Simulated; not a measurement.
# Zn2Th4, r2SCAN: a self-consistent calculation at fixed positions

Program: an electronic-structure code (development build), plane waves with its own PAW datasets. The cell is strained, with displaced atoms. It was generated, and needn't be a real material.

## Input

Lengths are in Å, energies in eV and positions fractional. Keys for the starting density, mixing and convergence are left out.

```yaml
crystal:
  lattice:
    - [0.014816, 0.027516, 5.645853]
    - [3.671719, -3.730734, 2.814381]
    - [3.744087, 3.817917, -2.794443]
  atoms:
    - { symbol: Zn, position: [0.259047, 0.993563, 0.994581] }
    - { symbol: Zn, position: [0.760749, 0.957233, 0.001328] }
    - { symbol: Th, position: [0.629785, 0.541105, 0.837949] }
    - { symbol: Th, position: [0.155042, 0.219312, 0.471987] }
    - { symbol: Th, position: [0.387686, 0.486997, 0.229608] }
    - { symbol: Th, position: [0.817912, 0.834133, 0.492113] }
kpoints:
  mp_grid: { grid: [4, 4, 4], shift: [0.0, 0.5, 0.0] }
magnetization:
  spin_polarized: false
scf:
  occupations: { method: fermi_dirac, width: 0.011 }
  lower_state_search: "off"
hamiltonian:
  pseudopotentials: { kind: paw }
  xc: r2scan
basis:
  ecutwfc: 500
```

## Result

- Free energy: -59629.6385 eV per cell, -9938.2731 eV per atom (its zero depends on the PAW datasets)
- Energy extrapolated to zero smearing: -59629.6376 eV per cell
- Valence electrons: 72
- k-points at the start of the run: 32
- Spin: not polarised

Electrons near each atom are the smooth valence density's integral over a sphere (radii in Å: Zn 1.40, Th 1.40). The spheres may overlap, only waves up to 11 Å⁻¹ are summed, and the values aren't ionic charges.

| Atom | Electrons |
|---|---|
| Zn 1 | 11.46 |
| Zn 2 | 11.47 |
| Th 3 | 8.63 |
| Th 4 | 8.62 |
| Th 5 | 8.64 |
| Th 6 | 8.65 |

Long-wave Fourier components of the smooth valence density, as the integral over the cell of the density times exp(-iG·r), in electrons:

| h k l | d, Å | Re | Im |
|---|---|---|---|
| 0 0 1 | 5.361 | 10.3 | -2.74 |
| 0 1 0 | 5.238 | 10.5 | 3.73 |
| 1 0 0 | 4.548 | -3.26 | 1.16 |
| 1 1 -1 | 4.506 | -0.89 | -2.67 |
| 1 1 0 | 4.503 | -2.92 | -0.66 |
| 1 0 -1 | 4.481 | -0.74 | 1.09 |
| 0 1 -1 | 3.787 | 13.7 | 3.34 |
| 0 1 1 | 3.707 | 8.92 | 5.05 |
| 1 0 1 | 2.930 | -9.38 | 0.90 |
| 1 1 -2 | 2.901 | -13.8 | -0.45 |
| 1 1 1 | 2.899 | 8.88 | -2.32 |
| 1 -1 0 | 2.883 | 14.1 | 1.45 |
| 1 0 -2 | 2.877 | 8.18 | 2.14 |
| 1 2 -1 | 2.868 | 6.52 | -3.20 |

This state isn't known to be the ground state.
